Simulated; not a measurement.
# Tm4S2O4, r2SCAN: a self-consistent calculation at fixed positions

Program: an electronic-structure code (development build), plane waves with its own PAW datasets. The cell matches entry 8104155 of the Crystallography Open Database, at 1.012 times its volume per atom.

## Input

Lengths are in Å, energies in eV and positions fractional. Keys for the starting density, mixing and convergence are left out.

```yaml
crystal:
  lattice:
    - [1.879028, 3.254569, 0.0]
    - [-3.758056, 6.509138, 0.0]
    - [0.0, 0.0, 6.549238]
  atoms:
    - { symbol: Tm, position: [0.3333, 0.1667, 0.2818], spin: 2.0 }
    - { symbol: Tm, position: [0.3333, 0.6667, 0.2818], spin: 2.0 }
    - { symbol: Tm, position: [0.6667, 0.3333, 0.7182], spin: 2.0 }
    - { symbol: Tm, position: [0.6667, 0.8333, 0.7182], spin: 2.0 }
    - { symbol: S, position: [0.0, 0.0, 0.0], spin: 0.0 }
    - { symbol: S, position: [0.0, 0.5, 0.0], spin: 0.0 }
    - { symbol: O, position: [0.3333, 0.1667, 0.629], spin: 0.0 }
    - { symbol: O, position: [0.3333, 0.6667, 0.629], spin: 0.0 }
    - { symbol: O, position: [0.6667, 0.3333, 0.371], spin: 0.0 }
    - { symbol: O, position: [0.6667, 0.8333, 0.371], spin: 0.0 }
kpoints:
  mp_grid: { grid: [6, 3, 3], shift: [0.0, 0.0, 0.5] }
magnetization:
  spin_polarized: true
  magnetic_field: -121.92
scf:
  occupations: { method: gaussian, width: 0.2157 }
hamiltonian:
  pseudopotentials: { kind: paw }
  xc: r2scan
basis:
  ecutwfc: 500
```

## Result

- Free energy: -55800.2768 eV per cell, -5580.0277 eV per atom (its zero depends on the PAW datasets)
- Energy extrapolated to zero smearing: -55800.2761 eV per cell
- Valence electrons: 128
- k-points at the start of the run: 28 (the crystal's symmetry wasn't imposed)
- Spin: collinear
- Total spin moment of the cell: about -8.0 μB

Electrons near each atom are the smooth valence density's integral over a sphere (radii in Å: Tm 1.40, S 1.32, O 0.95). The spheres may overlap, only waves up to 11 Å⁻¹ are summed, and the values aren't ionic charges. The spin moments are the program's own, from other spheres that don't overlap.

| Atom | Electrons | Spin moment, μB |
|---|---|---|
| Tm 1 | 20.84 | -1.94 |
| Tm 2 | 20.84 | -1.94 |
| Tm 3 | 20.84 | -1.94 |
| Tm 4 | 20.84 | -1.94 |
| S 5 | 5.46 | -0.03 |
| S 6 | 5.46 | -0.03 |
| O 7 | 5.77 | -0.03 |
| O 8 | 5.77 | -0.03 |
| O 9 | 5.77 | -0.03 |
| O 10 | 5.77 | -0.03 |

Long-wave Fourier components of the smooth valence density, as its integral over the cell times exp(-iG·r), in electrons:

| h k l | d, Å | Re | Im |
|---|---|---|---|
| 0 0 1 | 6.549 | -21.9 | 0.00 |
| 0 0 2 | 3.275 | -55.0 | 0.00 |
| 0 2 0 | 3.255 | -36.3 | 0.00 |
| 1 0 0 | 3.255 | -36.2 | -0.01 |
| 1 2 0 | 3.255 | -36.2 | -0.01 |
| 0 2 1 | 2.914 | -23.2 | 0.00 |
| 0 2 -1 | 2.914 | 58.3 | 0.00 |
| 1 0 1 | 2.914 | -23.2 | 0.01 |
| 1 0 -1 | 2.914 | 58.3 | -0.01 |
| 1 2 1 | 2.914 | 58.3 | -0.01 |
| 1 2 -1 | 2.914 | -23.2 | 0.01 |
| 0 2 2 | 2.308 | 32.2 | 0.00 |
| 0 2 -2 | 2.308 | 22.3 | 0.00 |
| 1 0 2 | 2.308 | 32.2 | -0.01 |

This state isn't known to be the ground state. An open f shell has many self-consistent states, and a run often ends in a higher one.
